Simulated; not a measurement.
# V4Cl4O4, r2SCAN: a self-consistent calculation at fixed positions

Program: an electronic-structure code (development build), plane waves with its own PAW datasets. The cell matches entry 2106692 of the Crystallography Open Database, at 0.974 times its volume per atom.

## Input

Lengths are in Å, energies in eV and positions fractional. Keys for the starting density, mixing and convergence are left out.

```yaml
crystal:
  lattice:
    - [3.74643823, 3.27070004, 0.0]
    - [0.0, 3.27070004, 7.83976888]
    - [3.74643823, 0.0, 7.83976888]
  atoms:
    - { symbol: V, position: [0.1926, 0.3074, 0.8074] }
    - { symbol: V, position: [0.6926, 0.8074, 0.3074] }
    - { symbol: V, position: [0.3074, 0.6926, 0.1926] }
    - { symbol: V, position: [0.8074, 0.1926, 0.6926] }
    - { symbol: Cl, position: [0.33605, 0.66395, 0.66395] }
    - { symbol: Cl, position: [0.83605, 0.16395, 0.16395] }
    - { symbol: Cl, position: [0.16395, 0.33605, 0.33605] }
    - { symbol: Cl, position: [0.66395, 0.83605, 0.83605] }
    - { symbol: O, position: [0.0229, 0.9771, 0.9771] }
    - { symbol: O, position: [0.5229, 0.4771, 0.4771] }
    - { symbol: O, position: [0.4771, 0.0229, 0.0229] }
    - { symbol: O, position: [0.9771, 0.5229, 0.5229] }
kpoints:
  mp_grid: { grid: [4, 4, 4], shift: [0.5, 0.5, 0.0] }
magnetization:
  spin_polarized: true
scf:
  occupations: { method: fermi_dirac }
hamiltonian:
  pseudopotentials: { kind: paw }
  xc: r2scan
basis:
  ecutwfc: 500
```

## Result

- Free energy: -18292.7868 eV per cell, -1524.3989 eV per atom (its zero depends on the PAW datasets)
- Energy extrapolated to zero smearing: -18292.7763 eV per cell
- Valence electrons: 104
- k-points at the start of the run: 32 (the crystal's symmetry wasn't imposed)
- Spin: collinear
- Total spin moment of the cell: about 0.0 μB

Electrons near each atom are the smooth valence density's integral over a sphere (radii in Å: V 1.40, Cl 1.28, O 0.95). The spheres may overlap, only waves up to 11 Å⁻¹ are summed, and the values aren't ionic charges. The spin moments are the program's own, from other spheres that don't overlap.

| Atom | Electrons | Spin moment, μB |
|---|---|---|
| V 1 | 12.68 | 1.47 |
| V 2 | 12.68 | -1.47 |
| V 3 | 12.68 | -1.47 |
| V 4 | 12.68 | 1.47 |
| Cl 5 | 6.31 | 0.00 |
| Cl 6 | 6.31 | 0.00 |
| Cl 7 | 6.31 | 0.00 |
| Cl 8 | 6.31 | 0.00 |
| O 9 | 5.83 | 0.00 |
| O 10 | 5.83 | 0.00 |
| O 11 | 5.83 | 0.00 |
| O 12 | 5.83 | 0.00 |

Long-wave Fourier components of the smooth valence density, as its integral over the cell times exp(-iG·r), in electrons:

| h k l | d, Å | Re | Im |
|---|---|---|---|
| 0 1 1 | 7.840 | 45.9 | 0.00 |
| 0 2 2 | 3.920 | 11.6 | 0.00 |
| 1 1 2 | 3.380 | 0.00 | -32.5 |
| 1 -1 0 | 3.380 | 0.00 | 32.5 |
| 1 0 -1 | 3.018 | 0.00 | -14.2 |
| 1 2 1 | 3.018 | 0.00 | 14.2 |
| 1 2 3 | 2.708 | 0.00 | -11.6 |
| 1 -2 -1 | 2.708 | 0.00 | 11.6 |
| 0 3 3 | 2.613 | 5.05 | 0.00 |
| 1 3 2 | 2.511 | 0.00 | 45.6 |
| 1 -1 -2 | 2.511 | 0.00 | -45.6 |
| 0 1 -1 | 2.464 | -2.89 | 0.00 |
| 2 1 1 | 2.464 | -2.88 | 0.00 |
| 0 0 2 | 2.350 | -10.3 | 0.00 |

This state isn't known to be the ground state.
